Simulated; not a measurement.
# I2O2Br2Pt5AsMn, r2SCAN: a self-consistent calculation at fixed positions

Program: an electronic-structure code (development build), plane waves with its own PAW datasets. The cell is a stack of two films. It was generated, and needn't be a real material.

## Input

Lengths are in Å, energies in eV and positions fractional. Keys for the starting density, mixing and convergence are left out.

```yaml
crystal:
  lattice:
    - [3.818133, 0.004424, -0.006075]
    - [0.009016, 7.798541, -0.019934]
    - [-0.01388, -0.022346, 8.622612]
  atoms:
    - { symbol: I, position: [0.283016, 0.464747, 0.376368] }
    - { symbol: I, position: [0.769076, 0.220042, 0.118048] }
    - { symbol: O, position: [0.777805, 0.298355, 0.366007] }
    - { symbol: O, position: [0.252748, 0.370051, 0.116735] }
    - { symbol: Br, position: [0.764623, 0.69363, 0.359829] }
    - { symbol: Br, position: [0.296418, 0.991671, 0.104953] }
    - { symbol: Pt, position: [0.453546, 0.466207, 0.862646] }
    - { symbol: Pt, position: [0.945977, 0.47154, 0.601442] }
    - { symbol: Pt, position: [0.431012, 0.923682, 0.837714] }
    - { symbol: Pt, position: [0.995325, 0.906653, 0.631725] }
    - { symbol: Pt, position: [0.474449, 0.174874, 0.627637] }
    - { symbol: As, position: [0.483747, 0.673761, 0.642484] }
    - { symbol: Mn, position: [0.971685, 0.207223, 0.85202] }
kpoints:
  mp_grid: { grid: [5, 3, 2], shift: [0.5, 0.5, 0.5] }
magnetization:
  spin_polarized: false
scf:
  occupations: { method: fermi_dirac }
  lower_state_search: "off"
hamiltonian:
  pseudopotentials: { kind: paw }
  xc: r2scan
basis:
  ecutwfc: 500
```

## Result

- Free energy: -93214.0148 eV per cell, -7170.3088 eV per atom (its zero depends on the PAW datasets)
- Energy extrapolated to zero smearing: -93213.8184 eV per cell
- Valence electrons: 180
- k-points at the start of the run: 15
- Spin: not polarised

Electrons near each atom are the smooth valence density's integral over a sphere (radii in Å: I 1.40, O 0.95, Br 1.40, Pt 1.40, As 1.40, Mn 1.40). The spheres may overlap, only waves up to 11 Å⁻¹ are summed, and the values aren't ionic charges.

| Atom | Electrons |
|---|---|
| I 1 | 15.30 |
| I 2 | 15.21 |
| O 3 | 5.58 |
| O 4 | 5.59 |
| Br 5 | 6.29 |
| Br 6 | 6.33 |
| Pt 7 | 16.82 |
| Pt 8 | 17.31 |
| Pt 9 | 17.12 |
| Pt 10 | 17.03 |
| Pt 11 | 16.84 |
| As 12 | 14.42 |
| Mn 13 | 14.37 |

Long-wave Fourier components of the smooth valence density, as its integral over the cell times exp(-iG·r), in electrons:

| h k l | d, Å | Re | Im |
|---|---|---|---|
| 0 0 1 | 8.623 | -15.4 | 45.7 |
| 0 1 0 | 7.798 | -12.9 | -27.7 |
| 0 1 -1 | 5.799 | 28.8 | -31.6 |
| 0 1 1 | 5.769 | 6.18 | -4.22 |
| 0 0 2 | 4.311 | -10.7 | -14.7 |
| 0 2 0 | 3.899 | 8.70 | 13.1 |
| 1 0 0 | 3.818 | -12.5 | -5.33 |
| 0 1 -2 | 3.781 | -7.00 | 11.8 |
| 0 1 2 | 3.765 | -6.51 | -19.2 |
| 0 2 -1 | 3.560 | -5.95 | -6.57 |
| 0 2 1 | 3.546 | -6.85 | 13.8 |
| 1 0 -1 | 3.495 | -14.2 | 9.50 |
| 1 0 1 | 3.487 | -2.33 | -11.1 |
| 1 1 0 | 3.432 | 13.7 | -3.34 |

This state isn't known to be the ground state.
